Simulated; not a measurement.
# Pd2Sn, a composed functional: a self-consistent calculation at fixed positions

Program: an electronic-structure code (development build), plane waves with its own PAW datasets. The cell is a crystal's, with a point defect. It was generated, and needn't be a real material.

## Input

Lengths are in Å, energies in eV and positions fractional. Keys for the starting density, mixing and convergence are left out.

```yaml
crystal:
  lattice:
    - [-0.004743, 3.374972, 3.363327]
    - [3.379348, -0.012648, 3.371232]
    - [3.370431, 3.37396, -0.003731]
  atoms:
    - { symbol: Pd, position: [0.214845, 0.257443, 0.224182] }
    - { symbol: Pd, position: [0.75427, 0.720416, 0.743908] }
    - { symbol: Sn, position: [0.554096, 0.508364, 0.484911] }
kpoints:
  mp_grid: { grid: [5, 5, 5], shift: [0.5, 0.5, 0.0] }
magnetization:
  spin_polarized: false
scf:
  occupations: { method: fermi_dirac, width: 0.0672 }
  lower_state_search: "off"
hamiltonian:
  pseudopotentials: { kind: paw }
  xc: { exchange: { rpbe: 0.54, slater: 0.46 }, correlation: lyp }
basis:
  ecutwfc: 420
```

## Result

- Free energy: -19714.6110 eV per cell, -6571.5370 eV per atom (its zero depends on the PAW datasets)
- Energy extrapolated to zero smearing: -19714.5954 eV per cell
- Valence electrons: 50
- k-points at the start of the run: 63
- Spin: not polarised

Electrons near each atom are the smooth valence density's integral over a sphere (radii in Å: Pd 1.40, Sn 1.40). The spheres may overlap, only waves up to 11 Å⁻¹ are summed, and the values aren't ionic charges.

| Atom | Electrons |
|---|---|
| Pd 1 | 17.06 |
| Pd 2 | 17.05 |
| Sn 3 | 12.20 |

Long-wave Fourier components of the smooth valence density, as its integral over the cell times exp(-iG·r), in electrons:

| h k l | d, Å | Re | Im |
|---|---|---|---|
| 0 1 0 | 3.909 | -13.0 | 0.29 |
| 1 0 0 | 3.897 | -5.78 | 3.59 |
| 0 0 1 | 3.896 | -8.02 | -0.76 |
| 1 1 1 | 3.890 | -11.1 | 2.35 |
| 1 0 1 | 3.381 | -15.7 | -7.10 |
| 0 1 1 | 3.377 | -16.0 | -3.90 |
| 1 1 0 | 3.369 | -16.7 | -7.66 |
| 1 -1 0 | 2.394 | 24.5 | -1.32 |
| 0 1 -1 | 2.391 | 24.9 | -1.52 |
| 1 2 1 | 2.387 | 23.7 | 3.95 |
| 1 1 2 | 2.385 | 23.6 | 5.36 |
| 1 0 -1 | 2.384 | 24.5 | -2.76 |
| 2 1 1 | 2.382 | 22.3 | 2.70 |
| 1 -1 1 | 2.042 | -0.69 | 1.66 |

This state isn't known to be the ground state.
